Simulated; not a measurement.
# Cd2, r2SCAN: a self-consistent calculation at fixed positions

Program: an electronic-structure code (development build), plane waves with its own PAW datasets. The cell is a known structure type with other elements put in, at an estimated volume. It was generated, and needn't be a real material.

## Input

Lengths are in Å, energies in eV and positions fractional. Keys for the starting density, mixing and convergence are left out.

```yaml
crystal:
  lattice:
    - [1.86922701, 3.22496617, 0.01098456]
    - [-1.88718989, 3.23533686, 0.00988821]
    - [0.00178044, 0.01956678, 6.08050464]
  atoms:
    - { symbol: Cd, position: [0.385268, 0.126578, 0.180523] }
    - { symbol: Cd, position: [0.625153, 0.723408, 0.839916] }
kpoints:
  mp_grid: { grid: [6, 6, 3], shift: [0.0, 0.0, 0.0] }
magnetization:
  spin_polarized: false
scf:
  occupations: { method: gaussian, width: 0.0635 }
  lower_state_search: "off"
hamiltonian:
  pseudopotentials: { kind: paw }
  xc: r2scan
basis:
  ecutwfc: 500
```

## Result

- Free energy: -16534.7806 eV per cell, -8267.3903 eV per atom (its zero depends on the PAW datasets)
- Energy extrapolated to zero smearing: -16534.7798 eV per cell
- Valence electrons: 40
- k-points at the start of the run: 56
- Spin: not polarised

Electrons near each atom are the smooth valence density's integral over a sphere (radii in Å: Cd 1.40). The spheres may overlap, only waves up to 11 Å⁻¹ are summed, and the values aren't ionic charges.

| Atom | Electrons |
|---|---|
| Cd 1 | 18.71 |
| Cd 2 | 18.71 |

Long-wave Fourier components of the smooth valence density, as its integral over the cell times exp(-iG·r), in electrons:

| h k l | d, Å | Re | Im |
|---|---|---|---|
| 0 0 1 | 6.080 | 17.2 | -1.10 |
| 0 1 0 | 3.255 | 7.54 | 3.84 |
| 1 0 0 | 3.240 | -20.6 | 0.67 |
| 1 1 0 | 3.230 | -22.2 | -10.4 |
| 0 0 2 | 3.040 | -14.4 | 1.86 |
| 0 1 1 | 2.873 | -16.6 | -7.14 |
| 0 1 -1 | 2.866 | 22.0 | 13.0 |
| 1 0 1 | 2.864 | -24.7 | 2.40 |
| 1 1 1 | 2.860 | 0.23 | 0.09 |
| 1 0 -1 | 2.855 | 6.44 | 0.20 |
| 1 1 -1 | 2.845 | -19.3 | -10.6 |
| 0 1 2 | 2.225 | -19.0 | -6.79 |
| 1 0 2 | 2.221 | -3.83 | 0.62 |
| 1 1 2 | 2.221 | 17.5 | 5.62 |

This state isn't known to be the ground state.
